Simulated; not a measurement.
# SnTiPt, a composed functional: a self-consistent calculation at fixed positions

Program: an electronic-structure code (development build), plane waves with its own PAW datasets. The cell is strained, with displaced atoms. It was generated, and needn't be a real material.

## Input

Lengths are in Å, energies in eV and positions fractional. Keys for the starting density, mixing and convergence are left out.

```yaml
crystal:
  lattice:
    - [0.003622, 3.117735, 3.101709]
    - [3.137562, -0.002152, 3.107483]
    - [3.141426, 3.127372, -0.006015]
  atoms:
    - { symbol: Sn, position: [0.510249, 0.497065, 0.507189] }
    - { symbol: Ti, position: [0.029871, 0.992116, 0.984836] }
    - { symbol: Pt, position: [0.250506, 0.249161, 0.238034] }
kpoints:
  mp_grid: { grid: [5, 5, 5], shift: [0.5, 0.0, 0.5] }
magnetization:
  spin_polarized: false
scf:
  occupations: { method: fermi_dirac }
  lower_state_search: "off"
hamiltonian:
  pseudopotentials: { kind: paw }
  xc:
    exchange: { pbe: { weight: 1.0, kappa: 0.727, mu: 0.2038 } }
    correlation: { pbe: { weight: 1.0, beta: 0.0817 } }
basis:
  ecutwfc: 420
```

## Result

- Free energy: -20985.4428 eV per cell, -6995.1476 eV per atom (its zero depends on the PAW datasets)
- Energy extrapolated to zero smearing: -20985.4412 eV per cell
- Valence electrons: 44
- k-points at the start of the run: 63
- Spin: not polarised

Electrons near each atom are the smooth valence density's integral over a sphere (radii in Å: Sn 1.40, Ti 1.40, Pt 1.40). The spheres may overlap, only waves up to 11 Å⁻¹ are summed, and the values aren't ionic charges.

| Atom | Electrons |
|---|---|
| Sn 1 | 12.44 |
| Ti 2 | 10.79 |
| Pt 3 | 17.22 |

Long-wave Fourier components of the smooth valence density, as the integral over the cell of the density times exp(-iG·r), in electrons:

| h k l | d, Å | Re | Im |
|---|---|---|---|
| 0 0 1 | 3.614 | -0.23 | -11.3 |
| 0 1 0 | 3.608 | -1.09 | -12.3 |
| 1 1 1 | 3.604 | -2.10 | 13.0 |
| 1 0 0 | 3.599 | -1.29 | -13.5 |
| 0 1 1 | 3.138 | 4.60 | -0.05 |
| 1 0 1 | 3.124 | 4.58 | -2.43 |
| 1 1 0 | 3.108 | 4.53 | -1.44 |
| 1 1 2 | 2.216 | 18.7 | 0.61 |
| 1 -1 0 | 2.211 | 18.6 | -1.83 |
| 1 0 -1 | 2.208 | 18.5 | -2.21 |
| 1 2 1 | 2.208 | 18.7 | 0.22 |
| 0 1 -1 | 2.207 | 18.7 | -0.39 |
| 2 1 1 | 2.199 | 18.4 | -1.60 |
| 0 1 2 | 1.892 | -1.33 | 6.94 |

This state isn't known to be the ground state.
